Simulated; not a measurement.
# Se4Cm2, PBE0: a self-consistent calculation at fixed positions

Program: an electronic-structure code (development build), plane waves with its own PAW datasets. The cell is strained, with displaced atoms. It was generated, and needn't be a real material.

## Input

Lengths are in Å, energies in eV and positions fractional. Keys for the starting density, mixing and convergence are left out.

```yaml
crystal:
  lattice:
    - [4.024678, 0.031031, -0.02736]
    - [0.031031, 4.080815, -0.027126]
    - [-0.055903, -0.055425, 8.368434]
  atoms:
    - { symbol: Se, position: [0.000266, 0.96393, 0.986315], spin: 0.0 }
    - { symbol: Se, position: [0.416312, 0.545478, 0.974185], spin: 0.0 }
    - { symbol: Se, position: [0.49028, 0.00345, 0.63659], spin: 0.0 }
    - { symbol: Se, position: [0.020411, 0.503476, 0.364914], spin: 0.0 }
    - { symbol: Cm, position: [0.488795, 0.045591, 0.29402], spin: 7.0 }
    - { symbol: Cm, position: [0.992472, 0.510519, 0.735815], spin: 7.0 }
kpoints:
  mp_grid: { grid: [3, 3, 1], shift: [0, 0, 0] }
magnetization:
  spin_polarized: true
scf:
  occupations: { method: fermi_dirac }
hamiltonian:
  pseudopotentials: { kind: paw }
  xc: pbe0
basis:
  ecutwfc: 420
```

## Result

The hybrid ran on the mesh above. Its free energy and density were then corrected to a 5×5×2 mesh, by adding the change that a PBE run showed between the two meshes.

- Free energy: -54266.7112 eV per cell, -9044.4519 eV per atom (its zero depends on the PAW datasets)
- Valence electrons: 100
- k-points at the start of the run: 5
- Spin: collinear
- Total spin moment of the cell: about 13.6 μB

Electrons near each atom are the smooth valence density's integral over a sphere (radii in Å: Se 1.40, Cm 1.40). The spheres may overlap, only waves up to 11 Å⁻¹ are summed, and the values aren't ionic charges. The spin moments are the program's own, from other spheres that don't overlap.

| Atom | Electrons | Spin moment, μB |
|---|---|---|
| Se 1 | 15.13 | -0.19 |
| Se 2 | 15.18 | -0.19 |
| Se 3 | 15.21 | -0.05 |
| Se 4 | 15.23 | -0.04 |
| Cm 5 | 15.28 | 6.72 |
| Cm 6 | 15.42 | 6.59 |

Long-wave Fourier components of the smooth valence density, as its integral over the cell times exp(-iG·r), in electrons:

| h k l | d, Å | Re | Im |
|---|---|---|---|
| 0 0 1 | 8.367 | 4.14 | 4.43 |
| 0 0 2 | 4.184 | -1.51 | 10.7 |
| 0 1 0 | 4.080 | -0.36 | 3.80 |
| 1 0 0 | 4.024 | 1.72 | -9.11 |
| 0 1 -1 | 3.687 | 2.62 | 11.2 |
| 0 1 1 | 3.649 | -5.88 | 2.80 |
| 1 0 -1 | 3.646 | 4.75 | -7.45 |
| 1 0 1 | 3.608 | 2.88 | -1.29 |
| 0 1 -2 | 2.940 | 2.26 | 23.4 |
| 1 0 -2 | 2.920 | -2.21 | -18.3 |
| 0 1 2 | 2.902 | 1.55 | -9.62 |
| 1 1 0 | 2.887 | -18.8 | 8.22 |
| 1 0 2 | 2.881 | 3.56 | 8.85 |
| 1 -1 0 | 2.844 | -20.9 | 1.37 |

This state isn't known to be the ground state. An open f shell has many self-consistent states, and a run often ends in a higher one.
